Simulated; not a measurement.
# Ti6Ir2, PBE: a self-consistent calculation at fixed positions

Program: an electronic-structure code (development build), plane waves with its own PAW datasets. The cell is strained, with displaced atoms. It was generated, and needn't be a real material.

## Input

Lengths are in Å, energies in eV and positions fractional. Keys for the starting density, mixing and convergence are left out.

```yaml
crystal:
  lattice:
    - [5.048477, -0.010309, 0.008114]
    - [-0.010309, 5.059539, -0.023185]
    - [0.008114, -0.023185, 5.042365]
  atoms:
    - { symbol: Ti, position: [0.255933, 0.001512, 0.494459] }
    - { symbol: Ti, position: [0.492234, 0.748141, 0.991996] }
    - { symbol: Ti, position: [0.746254, 0.009475, 0.497662] }
    - { symbol: Ti, position: [0.502278, 0.25589, 0.987113] }
    - { symbol: Ti, position: [0.997192, 0.495085, 0.744162] }
    - { symbol: Ti, position: [0.998788, 0.507842, 0.244398] }
    - { symbol: Ir, position: [0.005176, 0.990555, 0.004367] }
    - { symbol: Ir, position: [0.487216, 0.506488, 0.500215] }
kpoints:
  mp_grid: { grid: [4, 4, 4], shift: [0.5, 0.5, 0.0] }
magnetization:
  spin_polarized: false
scf:
  occupations: { method: fermi_dirac }
  lower_state_search: "off"
hamiltonian:
  pseudopotentials: { kind: paw }
  xc: pbe
basis:
  ecutwfc: 420
```

## Result

- Free energy: -38873.2757 eV per cell, -4859.1595 eV per atom (its zero depends on the PAW datasets)
- Energy extrapolated to zero smearing: -38873.0966 eV per cell
- Valence electrons: 106
- k-points at the start of the run: 32
- Spin: not polarised

Electrons near each atom are the smooth valence density's integral over a sphere (radii in Å: Ti 1.40, Ir 1.40). The spheres may overlap, only waves up to 11 Å⁻¹ are summed, and the values aren't ionic charges.

| Atom | Electrons |
|---|---|
| Ti 1 | 11.08 |
| Ti 2 | 11.08 |
| Ti 3 | 11.04 |
| Ti 4 | 11.05 |
| Ti 5 | 11.06 |
| Ti 6 | 11.06 |
| Ir 7 | 16.02 |
| Ir 8 | 16.04 |

Long-wave Fourier components of the smooth valence density, as the integral over the cell of the density times exp(-iG·r), in electrons:

| h k l | d, Å | Re | Im |
|---|---|---|---|
| 0 1 0 | 5.059 | -0.49 | 0.91 |
| 1 0 0 | 5.048 | -0.56 | -1.67 |
| 0 0 1 | 5.042 | -0.05 | 0.44 |
| 0 1 -1 | 3.588 | 5.21 | 1.63 |
| 1 -1 0 | 3.581 | 5.36 | -0.05 |
| 1 0 1 | 3.573 | 6.78 | -1.17 |
| 1 1 0 | 3.566 | 7.35 | 0.72 |
| 1 0 -1 | 3.562 | 7.25 | 1.68 |
| 0 1 1 | 3.555 | 7.01 | 0.06 |
| 1 -1 1 | 2.932 | 0.27 | -2.31 |
| 1 1 -1 | 2.917 | 0.60 | 0.07 |
| 1 -1 -1 | 2.908 | 1.17 | -1.79 |
| 1 1 1 | 2.906 | 1.17 | -0.31 |
| 0 2 0 | 2.530 | 28.8 | -0.48 |

This state isn't known to be the ground state.
